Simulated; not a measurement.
# CdCrF6, PBE +U: a self-consistent calculation at fixed positions

Program: an electronic-structure code (development build), plane waves with its own PAW datasets. The cell is strained, with displaced atoms. It was generated, and needn't be a real material.

## Input

Lengths are in Å, energies in eV and positions fractional. Keys for the starting density, mixing and convergence are left out.

```yaml
crystal:
  lattice:
    - [2.562912, 4.416294, 0.006476]
    - [-2.562859, 4.416263, -0.00034]
    - [0.006203, -2.940952, 4.685792]
  atoms:
    - { symbol: Cd, position: [0.493232, 0.484883, 0.47315] }
    - { symbol: Cr, position: [0.987908, 0.011712, 0.977557] }
    - { symbol: F, position: [0.207893, 0.640901, 0.781792] }
    - { symbol: F, position: [0.922114, 0.237407, 0.790494] }
    - { symbol: F, position: [0.635101, 0.949489, 0.788823] }
    - { symbol: F, position: [0.775989, 0.364671, 0.24595] }
    - { symbol: F, position: [0.092129, 0.788547, 0.246282] }
    - { symbol: F, position: [0.371466, 0.096963, 0.239934] }
kpoints:
  mp_grid: { grid: [4, 4, 4], shift: [0.0, 0.0, 0.5] }
magnetization:
  spin_polarized: true
scf:
  occupations: { method: fermi_dirac }
hamiltonian:
  pseudopotentials: { kind: paw }
  xc: pbe
  hubbard:
    projectors: all-electron-ortho-atomic
    sites: [{ species: Cr, l: d, u_eff: 3.37 }]
basis:
  ecutwfc: 420
```

## Result

- Free energy: -16481.1929 eV per cell, -2060.1491 eV per atom (its zero depends on the PAW datasets)
- Energy extrapolated to zero smearing: -16481.1922 eV per cell
- Valence electrons: 76
- k-points at the start of the run: 32
- Spin: collinear
- Total spin moment of the cell: about 2.0 μB

Electrons near each atom are the smooth valence density's integral over a sphere (radii in Å: Cd 1.40, Cr 1.40, F 0.96). The spheres may overlap, only waves up to 11 Å⁻¹ are summed, and the values aren't ionic charges. The spin moments are the program's own, from other spheres that don't overlap.

| Atom | Electrons | Spin moment, μB |
|---|---|---|
| Cd 1 | 18.80 | 0.00 |
| Cr 2 | 15.31 | 1.54 |
| F 3 | 6.73 | 0.01 |
| F 4 | 6.76 | 0.01 |
| F 5 | 6.74 | 0.01 |
| F 6 | 6.74 | 0.00 |
| F 7 | 6.71 | -0.02 |
| F 8 | 6.74 | 0.00 |

Eigenvalues of the Hubbard occupation matrices (spin up; spin down):

- Cr 2 3d: 0.28 0.34 0.34 0.97 0.97; 0.15 0.15 0.19 0.28 0.28

Long-wave Fourier components of the smooth valence density, as its integral over the cell times exp(-iG·r), in electrons:

| h k l | d, Å | Re | Im |
|---|---|---|---|
| 0 0 1 | 4.688 | -0.01 | -1.86 |
| 1 0 0 | 4.232 | -0.22 | -0.07 |
| 0 1 0 | 4.226 | -0.13 | -3.90 |
| 1 1 -1 | 4.212 | -0.37 | 0.21 |
| 0 1 -1 | 3.753 | 28.7 | -3.47 |
| 1 0 -1 | 3.745 | 28.8 | -3.05 |
| 1 1 0 | 3.742 | 29.0 | 3.25 |
| 1 0 1 | 2.759 | 18.6 | 5.76 |
| 0 1 1 | 2.753 | 19.3 | 3.51 |
| 1 1 -2 | 2.749 | 18.3 | -6.58 |
| 1 -1 0 | 2.563 | 4.99 | -0.54 |
| 2 1 -1 | 2.553 | 6.47 | 0.09 |
| 1 2 -1 | 2.553 | 7.67 | 0.15 |
| 0 1 -2 | 2.377 | -6.97 | 0.29 |

This state isn't known to be the ground state.
